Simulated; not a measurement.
# Y3Pd3Re3, a composed functional: a self-consistent calculation at fixed positions

Program: an electronic-structure code (development build), plane waves with its own PAW datasets. The cell is a known structure type with other elements put in, then strained and with its atoms displaced. It was generated, and needn't be a real material.

## Input

Lengths are in Å, energies in eV and positions fractional. Keys for the starting density, mixing and convergence are left out.

```yaml
crystal:
  lattice:
    - [3.526762, 5.97836, -0.043142]
    - [-3.579846, 6.009008, -0.052638]
    - [0.004747, -0.027646, 3.591826]
  atoms:
    - { symbol: "Y", position: [0.615339, 0.425425, 0.511257] }
    - { symbol: "Y", position: [0.404115, 0.019316, 0.50016] }
    - { symbol: "Y", position: [0.023304, 0.617646, 0.538752] }
    - { symbol: Pd, position: [0.003536, 0.99067, 0.5115] }
    - { symbol: Pd, position: [0.369731, 0.329477, 0.997469] }
    - { symbol: Pd, position: [0.668094, 0.666517, 0.979467] }
    - { symbol: Re, position: [0.283607, 0.725131, 0.017507] }
    - { symbol: Re, position: [0.730662, 0.990343, 0.062002] }
    - { symbol: Re, position: [0.996456, 0.259911, 0.021575] }
kpoints:
  mp_grid: { grid: [3, 3, 5], shift: [0.5, 0.5, 0.5] }
magnetization:
  spin_polarized: false
scf:
  occupations: { method: fermi_dirac, width: 0.0592 }
  lower_state_search: "off"
hamiltonian:
  pseudopotentials: { kind: paw }
  xc: { exchange: { b88: 0.59, rpbe: 0.41 }, correlation: pbe }
basis:
  ecutwfc: 420
```

## Result

- Free energy: -65221.4457 eV per cell, -7246.8273 eV per atom (its zero depends on the PAW datasets)
- Energy extrapolated to zero smearing: -65221.3973 eV per cell
- Valence electrons: 132
- k-points at the start of the run: 23
- Spin: not polarised

Electrons near each atom are the smooth valence density's integral over a sphere (radii in Å: Y 1.40, Pd 1.40, Re 1.40). The spheres may overlap, only waves up to 11 Å⁻¹ are summed, and the values aren't ionic charges.

| Atom | Electrons |
|---|---|
| Y 1 | 9.38 |
| Y 2 | 9.28 |
| Y 3 | 9.28 |
| Pd 4 | 17.90 |
| Pd 5 | 17.79 |
| Pd 6 | 17.87 |
| Re 7 | 13.84 |
| Re 8 | 13.85 |
| Re 9 | 13.63 |

Long-wave Fourier components of the smooth valence density, as its integral over the cell times exp(-iG·r), in electrons:

| h k l | d, Å | Re | Im |
|---|---|---|---|
| 0 1 0 | 6.136 | 4.59 | 2.29 |
| 1 0 0 | 6.090 | 0.54 | 1.92 |
| 1 1 0 | 5.993 | 7.88 | 1.60 |
| 0 0 1 | 3.591 | 22.5 | -1.23 |
| 1 -1 0 | 3.553 | 20.6 | 4.66 |
| 1 2 0 | 3.496 | 13.4 | 8.82 |
| 2 1 0 | 3.470 | 22.0 | -11.0 |
| 0 1 -1 | 3.114 | -12.2 | 3.39 |
| 1 1 -1 | 3.102 | -14.2 | 0.10 |
| 1 0 -1 | 3.101 | -17.9 | 1.38 |
| 0 1 1 | 3.086 | -16.1 | -5.31 |
| 1 0 1 | 3.086 | -15.7 | 2.27 |
| 0 2 0 | 3.068 | 0.43 | -1.80 |
| 1 1 1 | 3.060 | -9.76 | -1.35 |

This state isn't known to be the ground state.
